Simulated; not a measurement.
# N2F6H6Ga2, r2SCAN: a self-consistent calculation at fixed positions

Program: an electronic-structure code (development build), plane waves with its own PAW datasets. The cell is strained, with displaced atoms. It was generated, and needn't be a real material.

## Input

Lengths are in Å, energies in eV and positions fractional. Keys for the starting density, mixing and convergence are left out.

```yaml
crystal:
  lattice:
    - [-5.36699, 0.025829, 0.090483]
    - [0.025829, -5.370152, 0.035075]
    - [-0.094874, 2.653305, 5.075295]
  atoms:
    - { symbol: "N", position: [0.774193, 0.336205, 0.170701] }
    - { symbol: "N", position: [0.239482, 0.831904, 0.197331] }
    - { symbol: F, position: [0.727439, 0.976833, 0.413436] }
    - { symbol: F, position: [0.275072, 0.461533, 0.416485] }
    - { symbol: F, position: [0.490889, 0.410475, 0.813749] }
    - { symbol: F, position: [0.494541, 0.903753, 0.806356] }
    - { symbol: H, position: [0.711857, 0.554429, 0.274247] }
    - { symbol: H, position: [0.297706, 0.712419, 0.277253] }
    - { symbol: H, position: [0.288144, 0.0391, 0.274224] }
    - { symbol: H, position: [0.711297, 0.220473, 0.279618] }
    - { symbol: Ga, position: [0.750271, 0.174496, 0.822654] }
    - { symbol: Ga, position: [0.244567, 0.656223, 0.812661] }
    - { symbol: H, position: [0.928151, 0.356886, 0.241068] }
    - { symbol: H, position: [0.064257, 0.856675, 0.223296] }
    - { symbol: F, position: [0.98556, 0.394736, 0.790784] }
    - { symbol: F, position: [0.005456, 0.877437, 0.762889] }
kpoints:
  mp_grid: { grid: [4, 4, 4], shift: [0.0, 0.0, 0.5] }
magnetization:
  spin_polarized: false
scf:
  occupations: { method: cold, width: 0.217 }
  lower_state_search: "off"
hamiltonian:
  pseudopotentials: { kind: paw }
  xc: r2scan
basis:
  ecutwfc: 500
```

## Result

- Free energy: -13312.2385 eV per cell, -832.0149 eV per atom (its zero depends on the PAW datasets)
- Energy extrapolated to zero smearing: -13312.2385 eV per cell
- Valence electrons: 84
- k-points at the start of the run: 32
- Spin: not polarised

Electrons near each atom are the smooth valence density's integral over a sphere (radii in Å: N 1.02, F 0.96, H 0.66, Ga 1.40). The spheres may overlap, only waves up to 11 Å⁻¹ are summed, and the values aren't ionic charges.

| Atom | Electrons |
|---|---|
| N 1 | 5.64 |
| N 2 | 5.65 |
| F 3 | 6.71 |
| F 4 | 6.72 |
| F 5 | 6.81 |
| F 6 | 6.79 |
| H 7 | 0.81 |
| H 8 | 0.97 |
| H 9 | 0.92 |
| H 10 | 0.79 |
| Ga 11 | 13.27 |
| Ga 12 | 13.06 |
| H 13 | 1.18 |
| H 14 | 1.11 |
| F 15 | 6.83 |
| F 16 | 6.78 |

Long-wave Fourier components of the smooth valence density, as its integral over the cell times exp(-iG·r), in electrons:

| h k l | d, Å | Re | Im |
|---|---|---|---|
| 1 0 0 | 5.365 | -0.04 | -0.25 |
| 0 0 1 | 5.090 | 7.93 | 25.4 |
| 0 1 0 | 4.775 | -1.63 | -0.32 |
| 0 1 -1 | 4.724 | -1.17 | 0.21 |
| 1 0 1 | 3.755 | 0.12 | 1.63 |
| 1 0 -1 | 3.633 | -0.41 | 0.53 |
| 1 -1 1 | 3.588 | -18.9 | -16.4 |
| 1 1 0 | 3.579 | 22.2 | 16.1 |
| 1 -1 0 | 3.555 | -23.2 | 15.3 |
| 1 1 -1 | 3.504 | 18.6 | -17.1 |
| 0 1 1 | 2.886 | -1.88 | -2.53 |
| 0 1 -2 | 2.852 | -1.76 | -1.00 |
| 0 2 -1 | 2.685 | -12.9 | 2.26 |
| 2 0 0 | 2.682 | -13.5 | 1.76 |

This state isn't known to be the ground state.
